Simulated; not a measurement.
# OsO3Ba, r2SCAN +U with spin-orbit coupling: a self-consistent calculation at fixed positions

Program: an electronic-structure code (development build), plane waves with its own PAW datasets. The cell is a known structure type with other elements put in, at an estimated volume. It was generated, and needn't be a real material.

## Input

Lengths are in Å, energies in eV and positions fractional. Keys for the starting density, mixing and convergence are left out.

```yaml
crystal:
  lattice:
    - [3.95122087, 0.0, 0.0]
    - [0.0, 3.95122087, 0.0]
    - [0.0, 0.0, 3.95122087]
  atoms:
    - { symbol: Os, position: [0.0, 0.0, 0.0] }
    - { symbol: O, position: [0.5, 0.0, 0.0] }
    - { symbol: O, position: [0.0, 0.5, 0.0] }
    - { symbol: O, position: [0.0, 0.0, 0.5] }
    - { symbol: Ba, position: [0.5, 0.5, 0.5] }
kpoints:
  mp_grid: { grid: [5, 5, 5], shift: [0.5, 0.5, 0.5] }
magnetization:
  noncollinear: true
  spin_orbit: true
scf:
  occupations: { method: gaussian, width: 0.0795 }
hamiltonian:
  pseudopotentials: { kind: paw_fr }
  xc: r2scan
  hubbard:
    projectors: all-electron-ortho-atomic
    sites: [{ species: Os, l: d, u_eff: 2.79 }]
basis:
  ecutwfc: 500
```

## Result

- Free energy: -19028.7918 eV per cell, -3805.7584 eV per atom (its zero depends on the PAW datasets)
- Energy extrapolated to zero smearing: -19028.7906 eV per cell
- Valence electrons: 44
- k-points at the start of the run: 10
- Spin: spinor wavefunctions, with every site's spin moment under 0.01 μB

Electrons near each atom are the smooth valence density's integral over a sphere (radii in Å: Os 1.40, O 0.95, Ba 1.40). The spheres may overlap, only waves up to 11 Å⁻¹ are summed, and the values aren't ionic charges.

| Atom | Electrons |
|---|---|
| Os 1 | 15.53 |
| O 2 | 5.83 |
| O 3 | 5.83 |
| O 4 | 5.83 |
| Ba 5 | 7.46 |

Eigenvalues of the Hubbard occupation matrices (spin and orbital together):

- Os 1 5d: 0.35 0.35 0.35 0.35 0.55 0.55 0.91 0.91 0.91 0.91

Long-wave Fourier components of the smooth valence density, as its integral over the cell times exp(-iG·r), in electrons:

| h k l | d, Å | Re | Im |
|---|---|---|---|
| 0 0 1 | 3.951 | 11.1 | 0.00 |
| 0 1 0 | 3.951 | 11.1 | 0.00 |
| 1 0 0 | 3.951 | 11.1 | 0.00 |
| 0 1 1 | 2.794 | 6.97 | 0.00 |
| 0 1 -1 | 2.794 | 6.97 | 0.00 |
| 1 0 1 | 2.794 | 6.97 | 0.00 |
| 1 0 -1 | 2.794 | 6.97 | 0.00 |
| 1 1 0 | 2.794 | 6.97 | 0.00 |
| 1 -1 0 | 2.794 | 6.97 | 0.00 |
| 1 1 1 | 2.281 | -6.02 | 0.00 |
| 1 1 -1 | 2.281 | -6.02 | 0.00 |
| 1 -1 1 | 2.281 | -6.02 | 0.00 |
| 1 -1 -1 | 2.281 | -6.02 | 0.00 |
| 0 0 2 | 1.976 | 14.8 | 0.00 |

A later search on this cell and these settings reached a state 29 meV per atom lower, so the state above isn't the ground state.
